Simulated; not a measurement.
# CuO2Ca2Sn2, revPBE with spin-orbit coupling: a self-consistent calculation at fixed positions

Program: an electronic-structure code (development build), plane waves with its own PAW datasets. The cell is a known structure type with other elements put in, at an estimated volume. It was generated, and needn't be a real material.

## Input

Lengths are in Å, energies in eV and positions fractional. Keys for the starting density, mixing and convergence are left out.

```yaml
crystal:
  lattice:
    - [0.0, 3.76848484, 0.0]
    - [3.76848484, 0.0, 0.0]
    - [1.88424242, 1.88424242, -8.39472615]
  atoms:
    - { symbol: Cu, position: [0.0, 0.0, 0.0], spin: 1, spin_axis: [0.43513, 0.36091, 0.82487] }
    - { symbol: O, position: [0.5, 0.0, 0.0] }
    - { symbol: O, position: [0.0, 0.5, 0.0] }
    - { symbol: Ca, position: [0.4097, 0.4097, 0.1806] }
    - { symbol: Ca, position: [0.5903, 0.5903, 0.8194] }
    - { symbol: Sn, position: [0.1707, 0.1707, 0.6586] }
    - { symbol: Sn, position: [0.8293, 0.8293, 0.3414] }
kpoints:
  mp_grid: { grid: [5, 5, 2], shift: [0.5, 0.5, 0.0] }
magnetization:
  noncollinear: true
  spin_orbit: true
scf:
  occupations: { method: cold, width: 0.0636 }
hamiltonian:
  pseudopotentials: { kind: paw_fr }
  xc: revpbe
basis:
  ecutwfc: 420
```

## Result

- Free energy: -23472.2486 eV per cell, -3353.1784 eV per atom (its zero depends on the PAW datasets)
- Energy extrapolated to zero smearing: -23472.2480 eV per cell
- Valence electrons: 79
- k-points at the start of the run: 26
- Spin: spinor wavefunctions, with every site's spin moment under 0.01 μB

Electrons near each atom are the smooth valence density's integral over a sphere (radii in Å: Cu 1.40, O 0.95, Ca 1.40, Sn 1.40). The spheres may overlap, only waves up to 11 Å⁻¹ are summed, and the values aren't ionic charges.

| Atom | Electrons |
|---|---|
| Cu 1 | 19.73 |
| O 2 | 5.74 |
| O 3 | 5.74 |
| Ca 4 | 8.73 |
| Ca 5 | 8.73 |
| Sn 6 | 12.24 |
| Sn 7 | 12.24 |

Long-wave Fourier components of the smooth valence density, as its integral over the cell times exp(-iG·r), in electrons:

| h k l | d, Å | Re | Im |
|---|---|---|---|
| 0 0 1 | 8.395 | 23.5 | 0.00 |
| 0 0 2 | 4.197 | 9.12 | 0.00 |
| 0 1 0 | 3.677 | 13.6 | 0.00 |
| 0 1 1 | 3.677 | 13.6 | 0.00 |
| 1 0 0 | 3.677 | 13.6 | 0.00 |
| 1 0 1 | 3.677 | 13.6 | 0.00 |
| 0 1 2 | 3.126 | -0.55 | 0.00 |
| 0 1 -1 | 3.126 | -0.55 | 0.00 |
| 1 0 2 | 3.126 | -0.55 | 0.00 |
| 1 0 -1 | 3.126 | -0.55 | 0.00 |
| 0 0 3 | 2.798 | 27.5 | 0.00 |
| 1 1 1 | 2.665 | 29.9 | 0.00 |
| 1 -1 0 | 2.665 | 29.9 | 0.00 |
| 1 1 0 | 2.540 | 2.08 | 0.00 |

This state isn't known to be the ground state.
